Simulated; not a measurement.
# N4Be4Ca2, a composed functional: a self-consistent calculation at fixed positions

Program: an electronic-structure code (development build), plane waves with its own PAW datasets. The cell matches entry 1535033 of the Crystallography Open Database, at 1.012 times its volume per atom.

## Input

Lengths are in Å, energies in eV and positions fractional. Keys for the starting density, mixing and convergence are left out.

```yaml
crystal:
  lattice:
    - [-2.791521, 2.791521, 3.453174]
    - [2.791521, -2.791521, 3.453174]
    - [2.791521, 2.791521, -3.453174]
  atoms:
    - { symbol: "N", position: [0.3312, 0.8312, 0.1624] }
    - { symbol: "N", position: [0.8312, 0.6688, 0.5] }
    - { symbol: "N", position: [0.6688, 0.1688, 0.8376] }
    - { symbol: "N", position: [0.1688, 0.3312, 0.5] }
    - { symbol: Be, position: [0.8794, 0.3794, 0.2588] }
    - { symbol: Be, position: [0.3794, 0.1206, 0.5] }
    - { symbol: Be, position: [0.1206, 0.6206, 0.7412] }
    - { symbol: Be, position: [0.6206, 0.8794, 0.5] }
    - { symbol: Ca, position: [0.25, 0.25, 0.0] }
    - { symbol: Ca, position: [0.75, 0.75, 0.0] }
kpoints:
  mp_grid: { grid: [4, 4, 5], shift: [0.5, 0.5, 0.5] }
magnetization:
  spin_polarized: false
scf:
  occupations: { method: fermi_dirac }
  lower_state_search: "off"
hamiltonian:
  pseudopotentials: { kind: paw }
  xc:
    exchange: { pbe: { weight: 1.0, kappa: 0.82, mu: 0.135 } }
    correlation: pbe
basis:
  ecutwfc: 420
```

## Result

- Free energy: -5472.9100 eV per cell, -547.2910 eV per atom (its zero depends on the PAW datasets)
- Energy extrapolated to zero smearing: -5472.9100 eV per cell
- Valence electrons: 48
- k-points at the start of the run: 26
- Spin: not polarised

Electrons near each atom are the smooth valence density's integral over a sphere (radii in Å: N 1.02, Be 1.31, Ca 1.40). The spheres may overlap, only waves up to 11 Å⁻¹ are summed, and the values aren't ionic charges.

| Atom | Electrons |
|---|---|
| N 1 | 5.04 |
| N 2 | 5.04 |
| N 3 | 5.04 |
| N 4 | 5.04 |
| Be 5 | 3.88 |
| Be 6 | 3.88 |
| Be 7 | 3.88 |
| Be 8 | 3.88 |
| Ca 9 | 8.53 |
| Ca 10 | 8.53 |

Long-wave Fourier components of the smooth valence density, as its integral over the cell times exp(-iG·r), in electrons:

| h k l | d, Å | Re | Im |
|---|---|---|---|
| 0 0 1 | 3.948 | 7.74 | 0.00 |
| 1 -1 0 | 3.948 | 7.74 | 0.00 |
| 1 1 -1 | 3.453 | 6.29 | 0.00 |
| 1 -1 1 | 2.792 | 3.77 | 0.00 |
| 1 -1 -1 | 2.792 | 3.77 | 0.00 |
| 0 2 -1 | 2.599 | -13.6 | 0.00 |
| 1 1 0 | 2.599 | -13.6 | 0.00 |
| 1 1 -2 | 2.599 | -13.6 | 0.00 |
| 2 0 -1 | 2.599 | -13.6 | 0.00 |
| 0 1 1 | 2.348 | 7.40 | 0.00 |
| 0 1 -2 | 2.348 | -7.40 | 0.00 |
| 1 0 1 | 2.348 | -7.40 | 0.00 |
| 1 0 -2 | 2.348 | 7.40 | 0.00 |
| 1 -2 0 | 2.348 | -7.40 | 0.00 |

This state isn't known to be the ground state.
